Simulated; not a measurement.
# Rb2Li2Cr2O8, PBE: a self-consistent calculation at fixed positions

Program: an electronic-structure code (development build), plane waves with its own PAW datasets. The cell is strained, with displaced atoms. It was generated, and needn't be a real material.

## Input

Lengths are in Å, energies in eV and positions fractional. Keys for the starting density, mixing and convergence are left out.

```yaml
crystal:
  lattice:
    - [5.469067, 0.014017, -0.032286]
    - [-2.722395, 4.685875, 0.020238]
    - [-0.054835, 0.008031, 9.110789]
  atoms:
    - { symbol: Rb, position: [0.019946, 0.002311, 0.003256] }
    - { symbol: Rb, position: [0.018242, 0.994314, 0.511697] }
    - { symbol: Li, position: [0.328039, 0.650546, 0.184593] }
    - { symbol: Li, position: [0.662444, 0.340548, 0.682489] }
    - { symbol: Cr, position: [0.345883, 0.671744, 0.811528] }
    - { symbol: Cr, position: [0.663991, 0.347201, 0.302708] }
    - { symbol: O, position: [0.341465, 0.660211, 0.9824] }
    - { symbol: O, position: [0.670927, 0.326377, 0.486528] }
    - { symbol: O, position: [0.357465, 0.331313, 0.244273] }
    - { symbol: O, position: [0.674063, 0.046579, 0.242907] }
    - { symbol: O, position: [0.994374, 0.624697, 0.23236] }
    - { symbol: O, position: [0.362081, 0.390549, 0.739576] }
    - { symbol: O, position: [0.033136, 0.633214, 0.745768] }
    - { symbol: O, position: [0.624448, 0.967189, 0.740535] }
kpoints:
  mp_grid: { grid: [4, 4, 2], shift: [0.0, 0.5, 0.0] }
magnetization:
  spin_polarized: false
scf:
  occupations: { method: fermi_dirac, width: 0.011 }
  lower_state_search: "off"
hamiltonian:
  pseudopotentials: { kind: paw }
  xc: pbe
basis:
  ecutwfc: 420
```

## Result

- Free energy: -18246.9202 eV per cell, -1303.3514 eV per atom (its zero depends on the PAW datasets)
- Energy extrapolated to zero smearing: -18246.9202 eV per cell
- Valence electrons: 100
- k-points at the start of the run: 16
- Spin: not polarised

Electrons near each atom are the smooth valence density's integral over a sphere (radii in Å: Rb 1.40, Li 1.40, Cr 1.40, O 0.95). The spheres may overlap, only waves up to 11 Å⁻¹ are summed, and the values aren't ionic charges.

| Atom | Electrons |
|---|---|
| Rb 1 | 7.47 |
| Rb 2 | 7.46 |
| Li 3 | 3.98 |
| Li 4 | 4.01 |
| Cr 5 | 16.60 |
| Cr 6 | 15.60 |
| O 7 | 5.83 |
| O 8 | 5.67 |
| O 9 | 5.63 |
| O 10 | 5.57 |
| O 11 | 5.59 |
| O 12 | 5.65 |
| O 13 | 5.63 |
| O 14 | 5.64 |

Long-wave Fourier components of the smooth valence density, as the integral over the cell of the density times exp(-iG·r), in electrons:

| h k l | d, Å | Re | Im |
|---|---|---|---|
| 0 0 1 | 9.110 | 0.87 | 0.36 |
| 1 0 0 | 4.736 | -10.0 | -1.66 |
| 1 -1 0 | 4.715 | -8.86 | -0.15 |
| 0 1 0 | 4.693 | -11.1 | -0.24 |
| 0 0 2 | 4.555 | -29.3 | 8.61 |
| 1 0 -1 | 4.218 | -16.8 | -15.0 |
| 1 -1 -1 | 4.206 | 18.7 | 17.3 |
| 1 0 1 | 4.186 | 16.6 | -18.7 |
| 0 1 1 | 4.175 | -19.4 | 17.2 |
| 0 1 -1 | 4.169 | 18.4 | 16.7 |
| 1 -1 1 | 4.168 | -18.7 | 17.2 |
| 1 0 -2 | 3.299 | 15.3 | 6.27 |
| 1 -1 -2 | 3.294 | 16.8 | 4.11 |
| 0 1 2 | 3.272 | 15.9 | -5.38 |

This state isn't known to be the ground state. Spin polarisation was switched off, and a magnetic state may lie much lower.
